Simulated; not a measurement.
# BaEuO3, r2SCAN: a self-consistent calculation at fixed positions

Program: an electronic-structure code (development build), plane waves with its own PAW datasets. The cell is a known structure type with other elements put in, at an estimated volume. It was generated, and needn't be a real material.

## Input

Lengths are in Å, energies in eV and positions fractional. Keys for the starting density, mixing and convergence are left out.

```yaml
crystal:
  lattice:
    - [4.588549, 0.0, 0.0]
    - [0.0, 4.588549, 0.0]
    - [0.0, 0.0, 4.588549]
  atoms:
    - { symbol: Ba, position: [0.0, 0.0, 0.0] }
    - { symbol: Eu, position: [0.5, 0.5, 0.5] }
    - { symbol: O, position: [0.5, 0.5, 0.0] }
    - { symbol: O, position: [0.0, 0.5, 0.5] }
    - { symbol: O, position: [0.5, 0.0, 0.5] }
kpoints:
  mp_grid: { grid: [4, 4, 4], shift: [0.5, 0.5, 0.5] }
magnetization:
  spin_polarized: false
scf:
  occupations: { method: fermi_dirac }
  lower_state_search: standard
hamiltonian:
  pseudopotentials: { kind: paw }
  xc: r2scan
basis:
  ecutwfc: 500
```

## Result

- Free energy: -16449.8323 eV per cell, -3289.9665 eV per atom (its zero depends on the PAW datasets)
- Energy extrapolated to zero smearing: -16449.7182 eV per cell
- Valence electrons: 45
- k-points at the start of the run: 4
- Spin: not polarised

Electrons near each atom are the smooth valence density's integral over a sphere (radii in Å: Ba 1.40, Eu 1.40, O 0.95). The spheres may overlap, only waves up to 11 Å⁻¹ are summed, and the values aren't ionic charges.

| Atom | Electrons |
|---|---|
| Ba 1 | 7.25 |
| Eu 2 | 14.77 |
| O 3 | 5.58 |
| O 4 | 5.58 |
| O 5 | 5.58 |

Long-wave Fourier components of the smooth valence density, as its integral over the cell times exp(-iG·r), in electrons:

| h k l | d, Å | Re | Im |
|---|---|---|---|
| 0 0 1 | 4.588 | -12.3 | 0.00 |
| 0 1 0 | 4.588 | -12.3 | 0.00 |
| 1 0 0 | 4.588 | -12.3 | 0.00 |
| 0 1 1 | 3.245 | 9.25 | 0.00 |
| 0 1 -1 | 3.245 | 9.25 | 0.00 |
| 1 0 1 | 3.245 | 9.25 | 0.00 |
| 1 0 -1 | 3.245 | 9.25 | 0.00 |
| 1 1 0 | 3.245 | 9.25 | 0.00 |
| 1 -1 0 | 3.245 | 9.25 | 0.00 |
| 1 1 1 | 2.649 | 6.62 | 0.00 |
| 1 1 -1 | 2.649 | 6.62 | 0.00 |
| 1 -1 1 | 2.649 | 6.62 | 0.00 |
| 1 -1 -1 | 2.649 | 6.62 | 0.00 |
| 0 0 2 | 2.294 | 19.6 | 0.00 |

This state isn't known to be the ground state.
